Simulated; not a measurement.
# Co2Pt2Sm, PBEsol: a self-consistent calculation at fixed positions

Program: an electronic-structure code (development build), plane waves with its own PAW datasets. The cell is a slab in vacuum. It was generated, and needn't be a real material.

## Input

Lengths are in Å, energies in eV and positions fractional. Keys for the starting density, mixing and convergence are left out.

```yaml
crystal:
  lattice:
    - [5.58338, 0.0, 0.0]
    - [-0.047341, -5.870696, 0.0]
    - [0.0, 0.0, 18.24326479]
  atoms:
    - { symbol: Co, position: [0.957268, 0.759554, 0.53407463] }
    - { symbol: Co, position: [0.3184, 0.755943, 0.46592538] }
    - { symbol: Pt, position: [0.636668, 0.00215, 0.49972514] }
    - { symbol: Pt, position: [0.633918, 0.506033, 0.5007398] }
    - { symbol: Sm, position: [0.138662, 0.253033, 0.50102923] }
kpoints:
  mp_grid: { grid: [3, 3, 1], shift: [0.5, 0.0, 0.0] }
magnetization:
  spin_polarized: false
scf:
  occupations: { method: fermi_dirac }
  lower_state_search: "off"
hamiltonian:
  pseudopotentials: { kind: paw }
  xc: pbesol
efield:
  axis: 3
  dipole_correction: true
basis:
  ecutwfc: 420
```

## Result

- Free energy: -43087.5727 eV per cell, -8617.5145 eV per atom (its zero depends on the PAW datasets)
- Energy extrapolated to zero smearing: -43086.9644 eV per cell
- Valence electrons: 86
- k-points at the start of the run: 5
- Spin: not polarised

Electrons near each atom are the smooth valence density's integral over a sphere (radii in Å: Co 1.39, Pt 1.40, Sm 1.40). The spheres may overlap, only waves up to 11 Å⁻¹ are summed, and the values aren't ionic charges.

| Atom | Electrons |
|---|---|
| Co 1 | 16.53 |
| Co 2 | 16.56 |
| Pt 3 | 16.88 |
| Pt 4 | 16.87 |
| Sm 5 | 13.63 |

Long-wave Fourier components of the smooth valence density, as its integral over the cell times exp(-iG·r), in electrons:

| h k l | d, Å | Re | Im |
|---|---|---|---|
| 0 0 1 | 18.243 | -84.0 | 0.15 |
| 0 0 2 | 9.122 | 78.4 | -0.29 |
| 0 0 3 | 6.081 | -70.0 | 0.40 |
| 0 1 0 | 5.871 | 1.28 | 18.5 |
| 0 1 1 | 5.588 | -1.16 | -17.8 |
| 0 1 -1 | 5.588 | -1.32 | -17.7 |
| 1 0 0 | 5.583 | -3.92 | 3.74 |
| 1 0 1 | 5.339 | 0.27 | 0.60 |
| 1 0 -1 | 5.339 | 7.70 | -8.26 |
| 0 1 2 | 4.937 | 0.96 | 15.6 |
| 0 1 -2 | 4.937 | 1.27 | 15.5 |
| 1 0 2 | 4.762 | 2.92 | -4.37 |
| 1 0 -2 | 4.762 | -11.3 | 12.5 |
| 0 0 4 | 4.561 | 59.9 | -0.48 |

This state isn't known to be the ground state.
